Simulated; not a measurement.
# V4, r2SCAN: a self-consistent calculation at fixed positions

Program: an electronic-structure code (development build), plane waves with its own PAW datasets. The cell is disordered. It was generated, and needn't be a real material.

## Input

Lengths are in Å, energies in eV and positions fractional. Keys for the starting density, mixing and convergence are left out.

```yaml
crystal:
  lattice:
    - [4.082829, -0.755919, 0.297686]
    - [-0.166578, 3.453487, 0.616669]
    - [0.421882, 0.59613, 4.014405]
  atoms:
    - { symbol: V, position: [0.906521, 0.63028, 0.229253] }
    - { symbol: V, position: [0.545323, 0.857696, 0.788834] }
    - { symbol: V, position: [0.059206, 0.336745, 0.785399] }
    - { symbol: V, position: [0.338514, 0.205581, 0.285181] }
kpoints:
  mp_grid: { grid: [5, 6, 5], shift: [0.0, 0.5, 0.0] }
magnetization:
  spin_polarized: false
scf:
  occupations: { method: fermi_dirac, width: 0.0502 }
  lower_state_search: "off"
hamiltonian:
  pseudopotentials: { kind: paw }
  xc: r2scan
basis:
  ecutwfc: 500
```

## Result

- Free energy: -11666.0251 eV per cell, -2916.5063 eV per atom (its zero depends on the PAW datasets)
- Energy extrapolated to zero smearing: -11666.0039 eV per cell
- Valence electrons: 52
- k-points at the start of the run: 75
- Spin: not polarised

Electrons near each atom are the smooth valence density's integral over a sphere (radii in Å: V 1.40). The spheres may overlap, only waves up to 11 Å⁻¹ are summed, and the values aren't ionic charges.

| Atom | Electrons |
|---|---|
| V 1 | 12.69 |
| V 2 | 12.57 |
| V 3 | 12.81 |
| V 4 | 12.72 |

Long-wave Fourier components of the smooth valence density, as its integral over the cell times exp(-iG·r), in electrons:

| h k l | d, Å | Re | Im |
|---|---|---|---|
| 1 0 0 | 3.961 | 2.79 | -3.80 |
| 0 0 1 | 3.775 | 3.68 | -0.22 |
| 0 1 0 | 3.209 | -2.68 | -2.75 |
| 1 0 1 | 3.109 | 0.00 | -0.75 |
| 0 1 1 | 3.032 | -2.10 | 6.95 |
| 1 -1 0 | 2.915 | -0.38 | 1.52 |
| 1 -1 -1 | 2.501 | 23.5 | 10.8 |
| 1 0 -1 | 2.467 | 2.81 | 4.11 |
| 1 1 1 | 2.324 | 9.01 | 0.21 |
| 1 1 0 | 2.214 | -22.5 | -4.30 |
| 1 -1 1 | 2.152 | -23.6 | -3.42 |
| 0 1 -1 | 2.105 | 0.12 | -1.18 |
| 2 0 0 | 1.980 | 8.53 | 3.33 |
| 0 1 2 | 1.958 | 5.05 | 3.31 |

This state isn't known to be the ground state.
